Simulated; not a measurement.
# Ni4Br2, PBE: a self-consistent calculation at fixed positions

Program: an electronic-structure code (development build), plane waves with its own PAW datasets. The cell is a known structure type with other elements put in, then strained and with its atoms displaced. It was generated, and needn't be a real material.

## Input

Lengths are in Å, energies in eV and positions fractional. Keys for the starting density, mixing and convergence are left out.

```yaml
crystal:
  lattice:
    - [3.463077, 0.011224, 0.0291]
    - [0.018116, 5.570923, 0.002376]
    - [0.044303, 0.002241, 5.307796]
  atoms:
    - { symbol: Ni, position: [0.02744, 0.354301, 0.28549] }
    - { symbol: Ni, position: [0.437664, 0.193078, 0.777063] }
    - { symbol: Ni, position: [0.007534, 0.665199, 0.739284] }
    - { symbol: Ni, position: [0.556805, 0.814455, 0.217603] }
    - { symbol: Br, position: [0.981403, 0.965046, 0.008177] }
    - { symbol: Br, position: [0.497114, 0.50559, 0.536394] }
kpoints:
  mp_grid: { grid: [5, 3, 4], shift: [0.5, 0.0, 0.5] }
magnetization:
  spin_polarized: false
scf:
  occupations: { method: fermi_dirac }
  lower_state_search: "off"
hamiltonian:
  pseudopotentials: { kind: paw }
  xc: pbe
basis:
  ecutwfc: 420
```

## Result

- Free energy: -28919.3028 eV per cell, -4819.8838 eV per atom (its zero depends on the PAW datasets)
- Energy extrapolated to zero smearing: -28919.1667 eV per cell
- Valence electrons: 86
- k-points at the start of the run: 30
- Spin: not polarised

Electrons near each atom are the smooth valence density's integral over a sphere (radii in Å: Ni 1.38, Br 1.40). The spheres may overlap, only waves up to 11 Å⁻¹ are summed, and the values aren't ionic charges.

| Atom | Electrons |
|---|---|
| Ni 1 | 17.42 |
| Ni 2 | 17.61 |
| Ni 3 | 17.93 |
| Ni 4 | 17.88 |
| Br 5 | 6.76 |
| Br 6 | 6.75 |

Long-wave Fourier components of the smooth valence density, as its integral over the cell times exp(-iG·r), in electrons:

| h k l | d, Å | Re | Im |
|---|---|---|---|
| 0 1 0 | 5.571 | -6.26 | 2.18 |
| 0 0 1 | 5.307 | 1.50 | 1.39 |
| 0 1 1 | 3.844 | 15.1 | 2.52 |
| 0 1 -1 | 3.841 | 9.28 | 3.35 |
| 1 0 0 | 3.463 | 1.79 | -3.29 |
| 1 1 0 | 2.949 | -29.7 | 3.84 |
| 1 -1 0 | 2.932 | -8.50 | 0.53 |
| 1 0 1 | 2.922 | 4.73 | 0.88 |
| 1 0 -1 | 2.878 | -11.6 | 1.10 |
| 0 2 0 | 2.785 | -24.2 | 2.98 |
| 0 0 2 | 2.654 | -43.9 | 1.80 |
| 1 1 1 | 2.594 | -38.3 | 5.24 |
| 1 -1 1 | 2.582 | 47.9 | -1.46 |
| 1 1 -1 | 2.562 | 36.4 | -2.15 |

This state isn't known to be the ground state.
